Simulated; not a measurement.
# SrPt3Al2, BLYP: a self-consistent calculation at fixed positions

Program: an electronic-structure code (development build), plane waves with its own PAW datasets. The cell is strained, with displaced atoms. It was generated, and needn't be a real material.

## Input

Lengths are in Å, energies in eV and positions fractional. Keys for the starting density, mixing and convergence are left out.

```yaml
crystal:
  lattice:
    - [5.808039, 0.040785, 0.175087]
    - [-2.868699, 5.034211, -0.169019]
    - [0.120393, -0.064691, 3.915323]
  atoms:
    - { symbol: Sr, position: [0.982862, 0.000428, 0.007681] }
    - { symbol: Pt, position: [0.495693, 0.984543, 0.460328] }
    - { symbol: Pt, position: [0.516604, 0.554349, 0.500624] }
    - { symbol: Pt, position: [0.961253, 0.499681, 0.510573] }
    - { symbol: Al, position: [0.657037, 0.315246, 0.987144] }
    - { symbol: Al, position: [0.362991, 0.685958, 0.028328] }
kpoints:
  mp_grid: { grid: [4, 4, 5], shift: [0.0, 0.0, 0.5] }
magnetization:
  spin_polarized: false
scf:
  occupations: { method: fermi_dirac }
  lower_state_search: "off"
hamiltonian:
  pseudopotentials: { kind: paw }
  xc: blyp
basis:
  ecutwfc: 420
```

## Result

- Free energy: -42290.4124 eV per cell, -7048.4021 eV per atom (its zero depends on the PAW datasets)
- Energy extrapolated to zero smearing: -42290.3646 eV per cell
- Valence electrons: 70
- k-points at the start of the run: 42
- Spin: not polarised

Electrons near each atom are the smooth valence density's integral over a sphere (radii in Å: Sr 1.40, Pt 1.40, Al 1.40). The spheres may overlap, only waves up to 11 Å⁻¹ are summed, and the values aren't ionic charges.

| Atom | Electrons |
|---|---|
| Sr 1 | 8.06 |
| Pt 2 | 17.25 |
| Pt 3 | 17.19 |
| Pt 4 | 17.05 |
| Al 5 | 2.44 |
| Al 6 | 2.76 |

Long-wave Fourier components of the smooth valence density, as its integral over the cell times exp(-iG·r), in electrons:

| h k l | d, Å | Re | Im |
|---|---|---|---|
| 1 0 0 | 5.064 | -10.2 | 5.70 |
| 0 1 0 | 5.052 | -8.29 | 6.44 |
| 1 -1 0 | 4.996 | -9.38 | 1.89 |
| 0 0 1 | 3.908 | -31.1 | -2.79 |
| 1 -1 1 | 3.187 | 15.9 | 1.78 |
| 1 0 1 | 3.151 | 15.0 | 0.34 |
| 0 1 -1 | 3.142 | 15.0 | -0.97 |
| 0 1 1 | 3.043 | 15.4 | -8.48 |
| 1 0 -1 | 3.040 | 15.3 | -6.23 |
| 1 -1 -1 | 2.980 | 13.9 | -2.02 |
| 1 1 0 | 2.932 | -6.08 | -8.14 |
| 2 -1 0 | 2.900 | -4.18 | -6.03 |
| 1 -2 0 | 2.893 | -3.82 | -1.13 |
| 2 0 0 | 2.532 | 29.4 | 3.76 |

This state isn't known to be the ground state.
